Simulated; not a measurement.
# Er2Hf2I2, r2SCAN: a self-consistent calculation at fixed positions

Program: an electronic-structure code (development build), plane waves with its own PAW datasets. The cell is a known structure type with other elements put in, at an estimated volume. It was generated, and needn't be a real material.

## Input

Lengths are in Å, energies in eV and positions fractional. Keys for the starting density, mixing and convergence are left out.

```yaml
crystal:
  lattice:
    - [4.09907751, 0.0, 0.0]
    - [0.0, 4.09907751, 0.0]
    - [0.0, 0.0, 9.01570026]
  atoms:
    - { symbol: Er, position: [0.0, 0.0, 0.0] }
    - { symbol: Er, position: [0.5, 0.5, 0.0] }
    - { symbol: Hf, position: [0.0, 0.5, 0.275] }
    - { symbol: Hf, position: [0.5, 0.0, 0.725] }
    - { symbol: I, position: [0.0, 0.5, 0.617] }
    - { symbol: I, position: [0.5, 0.0, 0.383] }
kpoints:
  mp_grid: { grid: [5, 5, 2], shift: [0.5, 0.5, 0.5] }
magnetization:
  spin_polarized: false
scf:
  occupations: { method: fermi_dirac }
  lower_state_search: standard
hamiltonian:
  pseudopotentials: { kind: paw }
  xc: r2scan
basis:
  ecutwfc: 500
```

## Result

- Free energy: -70713.1635 eV per cell, -11785.5273 eV per atom (its zero depends on the PAW datasets)
- Energy extrapolated to zero smearing: -70712.8393 eV per cell
- Valence electrons: 130
- k-points at the start of the run: 25 (the crystal's symmetry wasn't imposed)
- Spin: not polarised

Electrons near each atom are the smooth valence density's integral over a sphere (radii in Å: Er 1.40, Hf 1.40, I 1.40). The spheres may overlap, only waves up to 11 Å⁻¹ are summed, and the values aren't ionic charges.

| Atom | Electrons |
|---|---|
| Er 1 | 20.29 |
| Er 2 | 20.29 |
| Hf 3 | 23.93 |
| Hf 4 | 23.93 |
| I 5 | 15.18 |
| I 6 | 15.18 |

Long-wave Fourier components of the smooth valence density, as its integral over the cell times exp(-iG·r), in electrons:

| h k l | d, Å | Re | Im |
|---|---|---|---|
| 0 0 1 | 9.016 | 10.5 | 0.00 |
| 0 0 2 | 4.508 | -2.09 | 0.00 |
| 0 1 1 | 3.732 | -0.01 | 23.1 |
| 0 1 -1 | 3.732 | 0.01 | -23.1 |
| 1 0 1 | 3.732 | -0.01 | -23.1 |
| 1 0 -1 | 3.732 | 0.01 | 23.1 |
| 0 1 2 | 3.033 | -0.01 | 9.69 |
| 0 1 -2 | 3.033 | 0.01 | -9.69 |
| 1 0 2 | 3.033 | -0.01 | -9.69 |
| 1 0 -2 | 3.033 | 0.01 | 9.69 |
| 0 0 3 | 3.005 | 56.3 | 0.00 |
| 1 1 0 | 2.898 | -25.2 | 0.00 |
| 1 -1 0 | 2.898 | -25.2 | 0.00 |
| 1 1 1 | 2.759 | 46.4 | 0.00 |

This state isn't known to be the ground state.
